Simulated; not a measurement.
# SnRuS4Cu2, PBE +U with spin-orbit coupling: a self-consistent calculation at fixed positions

Program: an electronic-structure code (development build), plane waves with its own PAW datasets. The cell is a known structure type with other elements put in, at an estimated volume. It was generated, and needn't be a real material.

## Input

Lengths are in Å, energies in eV and positions fractional. Keys for the starting density, mixing and convergence are left out.

```yaml
crystal:
  lattice:
    - [0.0, 5.3614232, 0.0]
    - [5.3614232, 0.0, 0.0]
    - [2.68071209, 2.68071209, -5.36033079]
  atoms:
    - { symbol: Sn, position: [0.5, 0.5, 0.0] }
    - { symbol: Ru, position: [0.0, 0.0, 0.0], spin: 2, spin_axis: [-0.02625, 0.57653, 0.81665] }
    - { symbol: S, position: [0.3753, 0.3753, 0.7336] }
    - { symbol: S, position: [0.6247, 0.1089, 0.2664] }
    - { symbol: S, position: [0.8911, 0.8911, 0.7336] }
    - { symbol: S, position: [0.1089, 0.6247, 0.2664] }
    - { symbol: Cu, position: [0.75, 0.25, 0.5], spin: 1, spin_axis: [-0.02625, 0.57653, 0.81665] }
    - { symbol: Cu, position: [0.25, 0.75, 0.5], spin: 1, spin_axis: [-0.02625, 0.57653, 0.81665] }
kpoints:
  mp_grid: { grid: [4, 4, 4], shift: [0.0, 0.0, 0.5] }
magnetization:
  noncollinear: true
  spin_orbit: true
scf:
  occupations: { method: fermi_dirac }
hamiltonian:
  pseudopotentials: { kind: paw_fr }
  xc: pbe
  hubbard:
    projectors: all-electron-ortho-atomic
    sites:
      - { species: Cu, l: d, u_eff: 2.08 }
      - { species: Ru, l: d, u_eff: 2.14 }
basis:
  ecutwfc: 420
```

## Result

- Free energy: -28765.0201 eV per cell, -3595.6275 eV per atom (its zero depends on the PAW datasets)
- Energy extrapolated to zero smearing: -28764.9709 eV per cell
- Valence electrons: 92
- k-points at the start of the run: 64
- Spin: spinor wavefunctions
- Total spin moment of the cell: about (0.0, 0.0, 2.0) μB

Electrons near each atom are the smooth valence density's integral over a sphere (radii in Å: Sn 1.40, Ru 1.40, S 1.32, Cu 1.40). The spheres may overlap, only waves up to 11 Å⁻¹ are summed, and the values aren't ionic charges. The spin moments are the program's own, under a smooth weight round each atom that overlaps its neighbours', so an atom can show some of a neighbour's spin and they needn't add up to the total.

| Atom | Electrons | Spin moment (x, y, z), μB |
|---|---|---|
| Sn 1 | 12.46 | 0.00, 0.00, 0.04 |
| Ru 2 | 15.29 | 0.00, 0.02, 1.29 |
| S 3 | 5.55 | 0.00, 0.00, 0.05 |
| S 4 | 5.55 | 0.00, 0.00, 0.05 |
| S 5 | 5.55 | 0.00, 0.00, 0.05 |
| S 6 | 5.55 | 0.00, 0.00, 0.05 |
| Cu 7 | 18.88 | 0.00, 0.00, 0.01 |
| Cu 8 | 18.88 | 0.00, 0.00, 0.01 |

Eigenvalues of the Hubbard occupation matrices (spin and orbital together):

- Ru 2 4d: 0.30 0.30 0.32 0.81 0.83 0.87 0.92 0.94 0.95 0.97
- Cu 7 3d: 0.96 0.97 0.97 0.97 0.97 0.98 0.98 0.98 0.99 0.99
- Cu 8 3d: 0.96 0.97 0.97 0.97 0.97 0.98 0.98 0.98 0.99 0.99

Long-wave Fourier components of the smooth valence density, as its integral over the cell times exp(-iG·r), in electrons:

| h k l | d, Å | Re | Im |
|---|---|---|---|
| 0 0 1 | 5.360 | -11.7 | 0.00 |
| 0 1 1 | 4.795 | 2.66 | 0.00 |
| 1 0 1 | 4.795 | 2.66 | 0.00 |
| 0 1 0 | 4.795 | 2.66 | 0.00 |
| 1 0 0 | 4.795 | 2.66 | 0.00 |
| 1 -1 0 | 3.791 | -10.8 | 0.00 |
| 1 1 1 | 3.791 | -10.8 | 0.00 |
| 1 1 2 | 3.095 | 47.8 | -11.0 |
| 1 -1 1 | 3.095 | 47.8 | 11.0 |
| 1 -1 -1 | 3.095 | 47.8 | -11.0 |
| 1 1 0 | 3.095 | 47.8 | 11.0 |
| 0 1 2 | 2.974 | 1.19 | 0.00 |
| 1 0 2 | 2.974 | 1.19 | 0.00 |
| 0 1 -1 | 2.974 | 1.19 | 0.00 |

This state isn't known to be the ground state.
